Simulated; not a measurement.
# Cd2Ni6N2, a composed functional: a self-consistent calculation at fixed positions

Program: an electronic-structure code (development build), plane waves with its own PAW datasets. The cell is strained, with displaced atoms. It was generated, and needn't be a real material.

## Input

Lengths are in Å, energies in eV and positions fractional. Keys for the starting density, mixing and convergence are left out.

```yaml
crystal:
  lattice:
    - [7.553198, -0.026598, 0.085437]
    - [-0.013299, 3.83742, 0.012626]
    - [0.042718, 0.012626, 3.779993]
  atoms:
    - { symbol: Cd, position: [0.00626, 0.993165, 0.006942] }
    - { symbol: Cd, position: [0.505745, 0.997162, 0.97191] }
    - { symbol: Ni, position: [0.00118, 0.497872, 0.490073] }
    - { symbol: Ni, position: [0.502809, 0.497761, 0.518587] }
    - { symbol: Ni, position: [0.260928, 0.040196, 0.489896] }
    - { symbol: Ni, position: [0.763302, 0.027974, 0.448337] }
    - { symbol: Ni, position: [0.2402, 0.504521, 0.984926] }
    - { symbol: Ni, position: [0.747262, 0.482907, 0.020622] }
    - { symbol: "N", position: [0.241905, 0.518565, 0.532908] }
    - { symbol: "N", position: [0.749435, 0.523391, 0.492523] }
kpoints:
  mp_grid: { grid: [3, 5, 5], shift: [0.0, 0.0, 0.0] }
magnetization:
  spin_polarized: false
scf:
  occupations: { method: fermi_dirac, width: 0.0102 }
  lower_state_search: "off"
hamiltonian:
  pseudopotentials: { kind: paw }
  xc: { exchange: { rpw86: 0.79, pbe: 0.21 }, correlation: pbesol }
basis:
  ecutwfc: 420
```

## Result

- Free energy: -52575.9031 eV per cell, -5257.5903 eV per atom (its zero depends on the PAW datasets)
- Energy extrapolated to zero smearing: -52575.9020 eV per cell
- Valence electrons: 158
- k-points at the start of the run: 38
- Spin: not polarised

Electrons near each atom are the smooth valence density's integral over a sphere (radii in Å: Cd 1.40, Ni 1.38, N 1.02). The spheres may overlap, only waves up to 11 Å⁻¹ are summed, and the values aren't ionic charges.

| Atom | Electrons |
|---|---|
| Cd 1 | 19.13 |
| Cd 2 | 19.10 |
| Ni 3 | 18.42 |
| Ni 4 | 18.25 |
| Ni 5 | 18.23 |
| Ni 6 | 18.26 |
| Ni 7 | 18.49 |
| Ni 8 | 18.37 |
| N 9 | 5.24 |
| N 10 | 5.18 |

Long-wave Fourier components of the smooth valence density, as its integral over the cell times exp(-iG·r), in electrons:

| h k l | d, Å | Re | Im |
|---|---|---|---|
| 1 0 0 | 7.552 | 1.23 | 0.14 |
| 0 1 0 | 3.837 | -7.41 | -6.06 |
| 0 0 1 | 3.779 | -6.28 | -2.81 |
| 2 0 0 | 3.776 | -6.46 | -1.29 |
| 1 -1 0 | 3.431 | -1.38 | -0.40 |
| 1 1 0 | 3.411 | 0.18 | 0.57 |
| 1 0 1 | 3.411 | 8.14 | -5.52 |
| 1 0 -1 | 3.349 | -7.18 | 6.33 |
| 2 0 1 | 2.702 | 5.25 | 0.46 |
| 0 1 1 | 2.702 | 4.97 | 0.66 |
| 2 -1 0 | 2.701 | 4.75 | -1.05 |
| 0 1 -1 | 2.684 | 7.30 | 8.63 |
| 2 1 0 | 2.682 | 6.48 | 11.0 |
| 2 0 -1 | 2.641 | 2.80 | -13.7 |

This state isn't known to be the ground state.
